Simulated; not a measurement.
# BiNaSe2, HSE06: a self-consistent calculation at fixed positions

Program: an electronic-structure code (development build), plane waves with its own PAW datasets. The cell is a known structure type with other elements put in, at an estimated volume. It was generated, and needn't be a real material.

## Input

Lengths are in Å, energies in eV and positions fractional. Keys for the starting density, mixing and convergence are left out.

```yaml
crystal:
  lattice:
    - [2.039936, 3.533267, 0.0]
    - [-2.039936, 3.533267, 0.0]
    - [0.0, -2.355511, 7.276209]
  atoms:
    - { symbol: Bi, position: [0.0, 0.0, 0.0] }
    - { symbol: Na, position: [0.5, 0.5, 0.5] }
    - { symbol: Se, position: [0.73773, 0.73773, 0.21319] }
    - { symbol: Se, position: [0.26227, 0.26227, 0.78681] }
kpoints:
  mp_grid: { grid: [3, 3, 2], shift: [0, 0, 0] }
magnetization:
  spin_polarized: false
scf:
  occupations: { method: fermi_dirac, width: 0.07 }
hamiltonian:
  pseudopotentials: { kind: paw }
  xc: hse06
basis:
  ecutwfc: 420
```

## Result

The hybrid ran on the mesh above. Its free energy and density were then corrected to a 5×5×3 mesh, by adding the change that a PBE run showed between the two meshes.

- Free energy: -24830.6582 eV per cell, -6207.6646 eV per atom (its zero depends on the PAW datasets)
- Valence electrons: 56
- k-points at the start of the run: 8
- Spin: not polarised

Electrons near each atom are the smooth valence density's integral over a sphere (radii in Å: Bi 1.40, Na 1.40, Se 1.40). The spheres may overlap, only waves up to 11 Å⁻¹ are summed, and the values aren't ionic charges.

| Atom | Electrons |
|---|---|
| Bi 1 | 12.69 |
| Na 2 | 8.20 |
| Se 3 | 15.09 |
| Se 4 | 15.09 |

Long-wave Fourier components of the smooth valence density, as the integral over the cell of the density times exp(-iG·r), in electrons:

| h k l | d, Å | Re | Im |
|---|---|---|---|
| 0 0 1 | 7.276 | 11.6 | 0.00 |
| 0 0 2 | 3.638 | -5.45 | 0.00 |
| 0 1 0 | 3.488 | 0.17 | 0.00 |
| 1 0 0 | 3.488 | 0.17 | 0.00 |
| 1 1 -1 | 3.488 | 0.17 | 0.00 |
| 1 0 -1 | 3.361 | -7.47 | 0.00 |
| 0 1 -1 | 3.361 | -7.47 | 0.00 |
| 1 1 0 | 3.361 | -7.47 | 0.00 |
| 1 0 1 | 2.966 | 35.0 | 0.00 |
| 0 1 1 | 2.966 | 35.0 | 0.00 |
| 1 1 -2 | 2.966 | 35.0 | 0.00 |
| 0 1 -2 | 2.747 | -6.99 | 0.00 |
| 1 0 -2 | 2.747 | -6.99 | 0.00 |
| 1 1 1 | 2.747 | -6.98 | 0.00 |

This state isn't known to be the ground state.
